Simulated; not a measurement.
# Li2Se6Y2Zn2, a composed functional: a self-consistent calculation at fixed positions

Program: an electronic-structure code (development build), plane waves with its own PAW datasets. The cell is a known structure type with other elements put in, then strained and with its atoms displaced. It was generated, and needn't be a real material.

## Input

Lengths are in Å, energies in eV and positions fractional. Keys for the starting density, mixing and convergence are left out.

```yaml
crystal:
  lattice:
    - [3.801524, -0.027797, 0.026661]
    - [1.953842, -7.278092, 0.034074]
    - [-0.070361, 0.028669, -10.155957]
  atoms:
    - { symbol: Li, position: [0.750563, 0.517392, 0.752439] }
    - { symbol: Li, position: [0.264325, 0.481138, 0.248193] }
    - { symbol: Se, position: [0.39276, 0.238081, 0.94172] }
    - { symbol: Se, position: [0.623627, 0.76729, 0.437036] }
    - { symbol: Se, position: [0.615299, 0.75953, 0.057141] }
    - { symbol: Se, position: [0.388874, 0.237827, 0.558122] }
    - { symbol: "Y", position: [0.007491, 0.001302, 0.004151] }
    - { symbol: "Y", position: [0.992153, 0.998738, 0.501667] }
    - { symbol: Se, position: [0.050554, 0.893937, 0.755241] }
    - { symbol: Se, position: [0.958795, 0.105485, 0.24993] }
    - { symbol: Zn, position: [0.45977, 0.086334, 0.7596] }
    - { symbol: Zn, position: [0.544268, 0.927243, 0.25314] }
kpoints:
  mp_grid: { grid: [5, 3, 2], shift: [0.0, 0.0, 0.5] }
magnetization:
  spin_polarized: false
scf:
  occupations: { method: fermi_dirac }
  lower_state_search: "off"
hamiltonian:
  pseudopotentials: { kind: paw }
  xc: { exchange: { slater: 0.29, pbe: 0.71 }, correlation: pbe }
basis:
  ecutwfc: 420
```

## Result

- Free energy: -47204.6204 eV per cell, -3933.7184 eV per atom (its zero depends on the PAW datasets)
- Energy extrapolated to zero smearing: -47204.6203 eV per cell
- Valence electrons: 148
- k-points at the start of the run: 15
- Spin: not polarised

Electrons near each atom are the smooth valence density's integral over a sphere (radii in Å: Li 1.40, Se 1.40, Y 1.40, Zn 1.40). The spheres may overlap, only waves up to 11 Å⁻¹ are summed, and the values aren't ionic charges.

| Atom | Electrons |
|---|---|
| Li 1 | 2.14 |
| Li 2 | 2.14 |
| Se 3 | 15.38 |
| Se 4 | 15.33 |
| Se 5 | 15.25 |
| Se 6 | 15.25 |
| Y 7 | 9.27 |
| Y 8 | 9.25 |
| Se 9 | 15.35 |
| Se 10 | 15.42 |
| Zn 11 | 11.95 |
| Zn 12 | 11.98 |

Long-wave Fourier components of the smooth valence density, as its integral over the cell times exp(-iG·r), in electrons:

| h k l | d, Å | Re | Im |
|---|---|---|---|
| 0 0 1 | 10.155 | 1.25 | -0.51 |
| 0 1 0 | 7.263 | 61.4 | -0.83 |
| 0 1 -1 | 5.923 | -12.9 | 0.74 |
| 0 1 1 | 5.893 | 12.9 | -0.75 |
| 0 0 2 | 5.077 | 4.59 | 2.73 |
| 0 1 -2 | 4.172 | -15.3 | -1.71 |
| 0 1 2 | 4.151 | -16.8 | 2.19 |
| 1 1 0 | 3.690 | -17.7 | 1.71 |
| 1 0 0 | 3.664 | -18.5 | 0.76 |
| 0 2 0 | 3.632 | -15.9 | -0.38 |
| 1 1 -1 | 3.485 | 22.3 | -1.99 |
| 1 0 -1 | 3.460 | -19.9 | -0.65 |
| 1 1 1 | 3.452 | -20.4 | -0.27 |
| 1 0 1 | 3.433 | 18.5 | -1.36 |

This state isn't known to be the ground state.
